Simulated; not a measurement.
# Eu2H2Cl2, PBE: a self-consistent calculation at fixed positions

Program: an electronic-structure code (development build), plane waves with its own PAW datasets. The cell is a known structure type with other elements put in, then strained and with its atoms displaced. It was generated, and needn't be a real material.

## Input

Lengths are in Å, energies in eV and positions fractional. Keys for the starting density, mixing and convergence are left out.

```yaml
crystal:
  lattice:
    - [4.099324, -0.005143, 0.057304]
    - [-0.005143, 4.119198, -0.020385]
    - [0.098201, -0.034933, 7.04975]
  atoms:
    - { symbol: Eu, position: [0.005919, 0.511985, 0.159974] }
    - { symbol: Eu, position: [0.479116, 0.986937, 0.835777] }
    - { symbol: H, position: [0.005611, 0.988913, 0.00209] }
    - { symbol: H, position: [0.498974, 0.497013, 0.020505] }
    - { symbol: Cl, position: [0.002235, 0.466447, 0.668415] }
    - { symbol: Cl, position: [0.499872, 0.023938, 0.317105] }
kpoints:
  mp_grid: { grid: [5, 5, 3], shift: [0.5, 0.0, 0.5] }
magnetization:
  spin_polarized: false
scf:
  occupations: { method: fermi_dirac }
  lower_state_search: "off"
hamiltonian:
  pseudopotentials: { kind: paw }
  xc: pbe
basis:
  ecutwfc: 420
```

## Result

- Free energy: -19718.4966 eV per cell, -3286.4161 eV per atom (its zero depends on the PAW datasets)
- Energy extrapolated to zero smearing: -19717.6808 eV per cell
- Valence electrons: 50
- k-points at the start of the run: 38
- Spin: not polarised

Electrons near each atom are the smooth valence density's integral over a sphere (radii in Å: Eu 1.40, H 0.66, Cl 1.28). The spheres may overlap, only waves up to 11 Å⁻¹ are summed, and the values aren't ionic charges.

| Atom | Electrons |
|---|---|
| Eu 1 | 14.77 |
| Eu 2 | 14.75 |
| H 3 | 0.69 |
| H 4 | 0.68 |
| Cl 5 | 6.20 |
| Cl 6 | 6.21 |

Long-wave Fourier components of the smooth valence density, as its integral over the cell times exp(-iG·r), in electrons:

| h k l | d, Å | Re | Im |
|---|---|---|---|
| 0 0 1 | 7.047 | 12.1 | -0.20 |
| 0 1 0 | 4.119 | 0.05 | 0.18 |
| 1 0 0 | 4.098 | 0.09 | -2.18 |
| 1 0 1 | 3.586 | 0.91 | -11.9 |
| 0 1 -1 | 3.571 | -0.05 | -9.57 |
| 0 1 1 | 3.541 | 0.20 | 12.9 |
| 0 0 2 | 3.524 | -13.1 | -0.96 |
| 1 0 -1 | 3.501 | -0.98 | 9.82 |
| 1 -1 0 | 2.909 | -23.9 | -0.67 |
| 1 1 0 | 2.902 | -23.6 | -1.05 |
| 1 -1 1 | 2.714 | -6.09 | -0.70 |
| 1 0 2 | 2.709 | 1.54 | -19.8 |
| 1 1 1 | 2.696 | -1.70 | -0.24 |
| 0 1 -2 | 2.691 | -0.60 | -20.5 |

This state isn't known to be the ground state.
